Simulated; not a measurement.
# Rh3Cr3As3, PBE: a self-consistent calculation at fixed positions

Program: an electronic-structure code (development build), plane waves with its own PAW datasets. The cell is a slab in vacuum. It was generated, and needn't be a real material.

## Input

Lengths are in Å, energies in eV and positions fractional. Keys for the starting density, mixing and convergence are left out.

```yaml
crystal:
  lattice:
    - [6.434504, 0.0, 0.0]
    - [-0.045771, -11.570513, 0.0]
    - [0.0, 0.0, 18.6407517]
  atoms:
    - { symbol: Rh, position: [0.219619, 0.963636, 0.46846037], spin: 1.0 }
    - { symbol: Rh, position: [0.332261, 0.614923, 0.52970234], spin: 1.0 }
    - { symbol: Rh, position: [0.776304, 0.800249, 0.48798054], spin: -1.0 }
    - { symbol: Cr, position: [0.014055, 0.441412, 0.4559902], spin: 3.0 }
    - { symbol: Cr, position: [0.651753, 0.265427, 0.50823692], spin: -3.0 }
    - { symbol: Cr, position: [0.127997, 0.18073, 0.52780327], spin: 3.0 }
    - { symbol: As, position: [0.942706, 0.988532, 0.54400981] }
    - { symbol: As, position: [0.953382, 0.62764, 0.52974397] }
    - { symbol: As, position: [0.450438, 0.778439, 0.49626493] }
kpoints:
  mp_grid: { grid: [3, 2, 1], shift: [0.5, 0.0, 0.0] }
magnetization:
  spin_polarized: true
scf:
  occupations: { method: fermi_dirac, width: 0.0799 }
hamiltonian:
  pseudopotentials: { kind: paw }
  xc: pbe
efield:
  axis: 3
  dipole_correction: true
basis:
  ecutwfc: 420
```

## Result

- Free energy: -43896.4108 eV per cell, -4877.3790 eV per atom (its zero depends on the PAW datasets)
- Energy extrapolated to zero smearing: -43896.3223 eV per cell
- Valence electrons: 138
- k-points at the start of the run: 4
- Spin: collinear
- Total spin moment of the cell: about 4.1 μB

Electrons near each atom are the smooth valence density's integral over a sphere (radii in Å: Rh 1.40, Cr 1.40, As 1.40). The spheres may overlap, only waves up to 11 Å⁻¹ are summed, and the values aren't ionic charges. The spin moments are the program's own, from other spheres that don't overlap.

| Atom | Electrons | Spin moment, μB |
|---|---|---|
| Rh 1 | 16.05 | -0.11 |
| Rh 2 | 16.28 | 0.04 |
| Rh 3 | 16.32 | 0.11 |
| Cr 4 | 12.76 | 3.89 |
| Cr 5 | 12.68 | -4.50 |
| Cr 6 | 12.80 | 3.73 |
| As 7 | 14.01 | -0.04 |
| As 8 | 13.98 | -0.07 |
| As 9 | 14.67 | 0.00 |

Long-wave Fourier components of the smooth valence density, as its integral over the cell times exp(-iG·r), in electrons:

| h k l | d, Å | Re | Im |
|---|---|---|---|
| 0 0 1 | 18.641 | -134 | 4.37 |
| 0 1 0 | 11.570 | 7.60 | 25.6 |
| 0 1 1 | 9.831 | -7.91 | -24.5 |
| 0 1 -1 | 9.831 | -6.87 | -25.6 |
| 0 0 2 | 9.320 | 122 | -8.23 |
| 0 1 2 | 7.258 | 7.65 | 22.8 |
| 0 1 -2 | 7.258 | 5.94 | 24.4 |
| 1 0 0 | 6.434 | 24.7 | -8.47 |
| 0 0 3 | 6.214 | -106 | 11.2 |
| 1 0 1 | 6.082 | -23.9 | 9.75 |
| 1 0 -1 | 6.082 | -22.5 | 6.23 |
| 0 2 0 | 5.785 | -7.37 | -5.08 |
| 1 -1 0 | 5.633 | 2.73 | 6.89 |
| 1 1 0 | 5.614 | 3.67 | -11.6 |

This state isn't known to be the ground state.
